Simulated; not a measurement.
# Cd13Fe, PBE: a self-consistent calculation at fixed positions

Program: an electronic-structure code (development build), plane waves with its own PAW datasets. The cell is a known structure type with other elements put in, then strained and with its atoms displaced. It was generated, and needn't be a real material.

## Input

Lengths are in Å, energies in eV and positions fractional. Keys for the starting density, mixing and convergence are left out.

```yaml
crystal:
  lattice:
    - [4.391198, 4.550615, 4.893608]
    - [4.407018, -4.582337, 4.90924]
    - [3.699122, 0.001917, -4.88949]
  atoms:
    - { symbol: Cd, position: [0.975965, 0.945349, 0.969913] }
    - { symbol: Fe, position: [0.984928, 0.97638, 0.569035] }
    - { symbol: Cd, position: [0.560445, 0.657291, 0.923762] }
    - { symbol: Cd, position: [0.398025, 0.387042, 0.096531] }
    - { symbol: Cd, position: [0.166019, 0.246837, 0.35709] }
    - { symbol: Cd, position: [0.744253, 0.810813, 0.624365] }
    - { symbol: Cd, position: [0.351907, 0.854808, 0.332383] }
    - { symbol: Cd, position: [0.257011, 0.564721, 0.645008] }
    - { symbol: Cd, position: [0.610443, 0.241478, 0.712568] }
    - { symbol: Cd, position: [0.788703, 0.403242, 0.348659] }
    - { symbol: Cd, position: [0.371382, 0.031023, 0.838975] }
    - { symbol: Cd, position: [0.988588, 0.657277, 0.184017] }
    - { symbol: Cd, position: [0.622696, 0.035105, 0.194827] }
    - { symbol: Cd, position: [0.919694, 0.380597, 0.806118] }
kpoints:
  mp_grid: { grid: [3, 3, 3], shift: [0.5, 0.5, 0.5] }
magnetization:
  spin_polarized: false
scf:
  occupations: { method: fermi_dirac }
  lower_state_search: "off"
hamiltonian:
  pseudopotentials: { kind: paw }
  xc: pbe
basis:
  ecutwfc: 420
```

## Result

- Free energy: -111784.4168 eV per cell, -7984.6012 eV per atom (its zero depends on the PAW datasets)
- Energy extrapolated to zero smearing: -111784.2574 eV per cell
- Valence electrons: 276
- k-points at the start of the run: 14
- Spin: not polarised

Electrons near each atom are the smooth valence density's integral over a sphere (radii in Å: Cd 1.40, Fe 1.40). The spheres may overlap, only waves up to 11 Å⁻¹ are summed, and the values aren't ionic charges.

| Atom | Electrons |
|---|---|
| Cd 1 | 18.74 |
| Fe 2 | 15.12 |
| Cd 3 | 18.66 |
| Cd 4 | 18.66 |
| Cd 5 | 18.64 |
| Cd 6 | 18.66 |
| Cd 7 | 18.61 |
| Cd 8 | 18.60 |
| Cd 9 | 18.64 |
| Cd 10 | 18.63 |
| Cd 11 | 18.66 |
| Cd 12 | 18.63 |
| Cd 13 | 18.68 |
| Cd 14 | 18.64 |

Long-wave Fourier components of the smooth valence density, as its integral over the cell times exp(-iG·r), in electrons:

| h k l | d, Å | Re | Im |
|---|---|---|---|
| 0 1 0 | 7.477 | 7.99 | -1.35 |
| 1 0 0 | 7.443 | -3.15 | 8.78 |
| 1 1 0 | 6.465 | -5.94 | 7.16 |
| 0 0 1 | 6.019 | 5.59 | 6.37 |
| 0 1 -1 | 4.962 | -0.61 | 1.76 |
| 1 0 -1 | 4.954 | -4.71 | 6.93 |
| 1 1 -1 | 4.895 | -0.25 | -6.98 |
| 1 -1 0 | 4.566 | -3.66 | -4.42 |
| 0 1 1 | 4.455 | -2.76 | 6.36 |
| 1 0 1 | 4.447 | -31.2 | -3.77 |
| 1 1 1 | 4.038 | -0.55 | 24.0 |
| 1 2 0 | 3.905 | -6.58 | 7.09 |
| 2 1 0 | 3.891 | 6.75 | 0.31 |
| 0 2 0 | 3.738 | 13.7 | 29.7 |

This state isn't known to be the ground state.
